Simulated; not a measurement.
# Re, PBE0: a self-consistent calculation at fixed positions

Program: an electronic-structure code (development build), plane waves with its own PAW datasets. The system is an isolated atom, molecule or cluster in a periodic box.

## Input

Lengths are in Å, energies in eV and positions fractional. Keys for the starting density, mixing and convergence are left out.

```yaml
crystal:
  lattice:
    - [7.722638, 0.0, 0.0]
    - [0.0, 7.091958, 0.0]
    - [0.0, 0.0, 7.754363]
  atoms:
    - { symbol: Re, position: [0.5, 0.5, 0.5], spin: 5.0 }
kpoints:
  mp_grid: { grid: [1, 1, 1], shift: [0, 0, 0] }
magnetization:
  spin_polarized: true
scf:
  occupations: { method: fermi_dirac }
hamiltonian:
  pseudopotentials: { kind: paw }
  xc: pbe0
basis:
  ecutwfc: 420
```

## Result

- Free energy: -10859.7894 eV per cell, -10859.7894 eV per atom (its zero depends on the PAW datasets)
- Energy extrapolated to zero smearing: -10859.7894 eV per cell
- Valence electrons: 15
- k-points at the start of the run: 1
- Spin: collinear
- Total spin moment of the cell: about 5.0 μB

Electrons near each atom are the smooth valence density's integral over a sphere (radii in Å: Re 1.40). The spheres may overlap, only waves up to 11 Å⁻¹ are summed, and the values aren't ionic charges. The spin moments are the program's own, from other spheres that don't overlap.

| Atom | Electrons | Spin moment, μB |
|---|---|---|
| Re 1 | 12.92 | 5.03 |

Long-wave Fourier components of the smooth valence density, as its integral over the cell times exp(-iG·r), in electrons:

| h k l | d, Å | Re | Im |
|---|---|---|---|
| 0 0 1 | 7.754 | -13.4 | 0.00 |
| 1 0 0 | 7.723 | -13.4 | 0.00 |
| 0 1 0 | 7.092 | -13.1 | 0.00 |
| 1 0 1 | 5.472 | 12.1 | 0.00 |
| 1 0 -1 | 5.472 | 12.1 | 0.00 |
| 0 1 1 | 5.233 | 11.9 | 0.00 |
| 0 1 -1 | 5.233 | 11.9 | 0.00 |
| 1 1 0 | 5.223 | 11.9 | 0.00 |
| 1 -1 0 | 5.223 | 11.9 | 0.00 |
| 1 1 1 | 4.332 | -10.9 | 0.00 |
| 1 1 -1 | 4.332 | -10.9 | 0.00 |
| 1 -1 1 | 4.332 | -10.9 | 0.00 |
| 1 -1 -1 | 4.332 | -10.9 | 0.00 |
| 0 0 2 | 3.877 | 10.1 | 0.00 |

This state isn't known to be the ground state.
